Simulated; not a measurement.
# Y3Na3S6, a composed functional: a self-consistent calculation at fixed positions

Program: an electronic-structure code (development build), plane waves with its own PAW datasets. The cell is a slab in vacuum. It was generated, and needn't be a real material.

## Input

Lengths are in Å, energies in eV and positions fractional. Keys for the starting density, mixing and convergence are left out.

```yaml
crystal:
  lattice:
    - [7.03078, 0.0, 0.0]
    - [2.386962, 6.593995, 0.0]
    - [0.0, 0.0, 18.304257]
  atoms:
    - { symbol: "Y", position: [0.235858, 0.502554, 0.054016] }
    - { symbol: "Y", position: [0.723803, 0.497297, 0.175773] }
    - { symbol: "Y", position: [0.280372, 0.497758, 0.272955] }
    - { symbol: Na, position: [0.752011, 0.982989, 0.033917] }
    - { symbol: Na, position: [0.241459, 0.949856, 0.158986] }
    - { symbol: Na, position: [0.754479, 0.979355, 0.264973] }
    - { symbol: S, position: [0.512396, 0.67335, 0.065881] }
    - { symbol: S, position: [0.992829, 0.732829, 0.165834] }
    - { symbol: S, position: [0.504266, 0.748198, 0.271022] }
    - { symbol: S, position: [0.981388, 0.300398, 0.047903] }
    - { symbol: S, position: [0.445802, 0.28861, 0.138866] }
    - { symbol: S, position: [0.021799, 0.273376, 0.248927] }
kpoints:
  mp_grid: { grid: [3, 3, 1], shift: [0.0, 0.5, 0.0] }
magnetization:
  spin_polarized: false
scf:
  occupations: { method: gaussian, width: 0.0678 }
  lower_state_search: "off"
hamiltonian:
  pseudopotentials: { kind: paw }
  xc: { exchange: rpw86, correlation: pbe }
basis:
  ecutwfc: 420
```

## Result

- Free energy: -21659.9764 eV per cell, -1804.9980 eV per atom (its zero depends on the PAW datasets)
- Energy extrapolated to zero smearing: -21659.9764 eV per cell
- Valence electrons: 96
- k-points at the start of the run: 5
- Spin: not polarised

Electrons near each atom are the smooth valence density's integral over a sphere (radii in Å: Y 1.40, Na 1.40, S 1.32). The spheres may overlap, only waves up to 11 Å⁻¹ are summed, and the values aren't ionic charges.

| Atom | Electrons |
|---|---|
| Y 1 | 9.04 |
| Y 2 | 8.94 |
| Y 3 | 8.71 |
| Na 4 | 8.11 |
| Na 5 | 8.32 |
| Na 6 | 8.22 |
| S 7 | 5.39 |
| S 8 | 5.35 |
| S 9 | 5.36 |
| S 10 | 5.25 |
| S 11 | 5.47 |
| S 12 | 5.33 |

Long-wave Fourier components of the smooth valence density, as its integral over the cell times exp(-iG·r), in electrons:

| h k l | d, Å | Re | Im |
|---|---|---|---|
| 0 0 1 | 18.304 | 43.2 | -67.4 |
| 0 0 2 | 9.152 | -18.1 | -37.7 |
| 1 0 0 | 6.611 | -1.21 | -1.71 |
| 0 1 0 | 6.594 | -9.56 | 4.15 |
| 1 0 1 | 6.218 | -1.04 | 1.28 |
| 1 0 -1 | 6.218 | 3.11 | -2.29 |
| 0 1 1 | 6.204 | -0.38 | 7.11 |
| 0 1 -1 | 6.204 | -8.74 | -6.54 |
| 0 0 3 | 6.101 | -2.69 | 1.97 |
| 1 1 0 | 5.748 | 1.94 | 6.10 |
| 1 1 1 | 5.484 | 2.38 | 1.04 |
| 1 1 -1 | 5.484 | -0.40 | 5.09 |
| 1 0 2 | 5.359 | -1.33 | 0.33 |
| 1 0 -2 | 5.359 | 4.28 | 1.04 |

This state isn't known to be the ground state.
